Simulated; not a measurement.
# In2Na2, PBE with spin-orbit coupling: a self-consistent calculation at fixed positions

Program: an electronic-structure code (development build), plane waves with its own PAW datasets. The cell matches entry 1538895 of the Crystallography Open Database, at 1.012 times its volume per atom.

## Input

Lengths are in Å, energies in eV and positions fractional. Keys for the starting density, mixing and convergence are left out.

```yaml
crystal:
  lattice:
    - [0.0, 3.680948, 3.680948]
    - [3.680948, 0.0, 3.680948]
    - [3.680948, 3.680948, 0.0]
  atoms:
    - { symbol: In, position: [0.5, 0.5, 0.5] }
    - { symbol: In, position: [0.75, 0.75, 0.75] }
    - { symbol: Na, position: [0.0, 0.0, 0.0] }
    - { symbol: Na, position: [0.25, 0.25, 0.25] }
kpoints:
  mp_grid: { grid: [4, 4, 4], shift: [0.0, 0.0, 0.0] }
magnetization:
  noncollinear: true
  spin_orbit: true
scf:
  occupations: { method: fermi_dirac }
hamiltonian:
  pseudopotentials: { kind: paw_fr }
  xc: pbe
basis:
  ecutwfc: 420
```

## Result

- Free energy: -14172.8113 eV per cell, -3543.2028 eV per atom (its zero depends on the PAW datasets)
- Energy extrapolated to zero smearing: -14172.7750 eV per cell
- Valence electrons: 44
- k-points at the start of the run: 8
- Spin: spinor wavefunctions, with every site's spin moment under 0.01 μB

Electrons near each atom are the smooth valence density's integral over a sphere (radii in Å: In 1.40, Na 1.40). The spheres may overlap, only waves up to 11 Å⁻¹ are summed, and the values aren't ionic charges.

| Atom | Electrons |
|---|---|
| In 1 | 11.43 |
| In 2 | 11.43 |
| Na 3 | 8.29 |
| Na 4 | 8.29 |

Long-wave Fourier components of the smooth valence density, as its integral over the cell times exp(-iG·r), in electrons:

| h k l | d, Å | Re | Im |
|---|---|---|---|
| 0 0 1 | 4.250 | -2.23 | 2.23 |
| 0 1 0 | 4.250 | -2.23 | 2.23 |
| 1 0 0 | 4.250 | -2.23 | 2.23 |
| 1 1 1 | 4.250 | -2.23 | -2.23 |
| 0 1 -1 | 2.603 | 25.5 | 0.00 |
| 1 0 -1 | 2.603 | 25.5 | 0.00 |
| 1 1 2 | 2.603 | 25.5 | 0.00 |
| 1 2 1 | 2.603 | 25.5 | 0.00 |
| 1 -1 0 | 2.603 | 25.5 | 0.00 |
| 2 1 1 | 2.603 | 25.5 | 0.00 |
| 0 1 2 | 2.220 | 0.32 | 0.32 |
| 0 2 1 | 2.220 | 0.32 | 0.32 |
| 1 0 2 | 2.220 | 0.32 | 0.32 |
| 1 1 -1 | 2.220 | 0.32 | -0.32 |

This state isn't known to be the ground state.
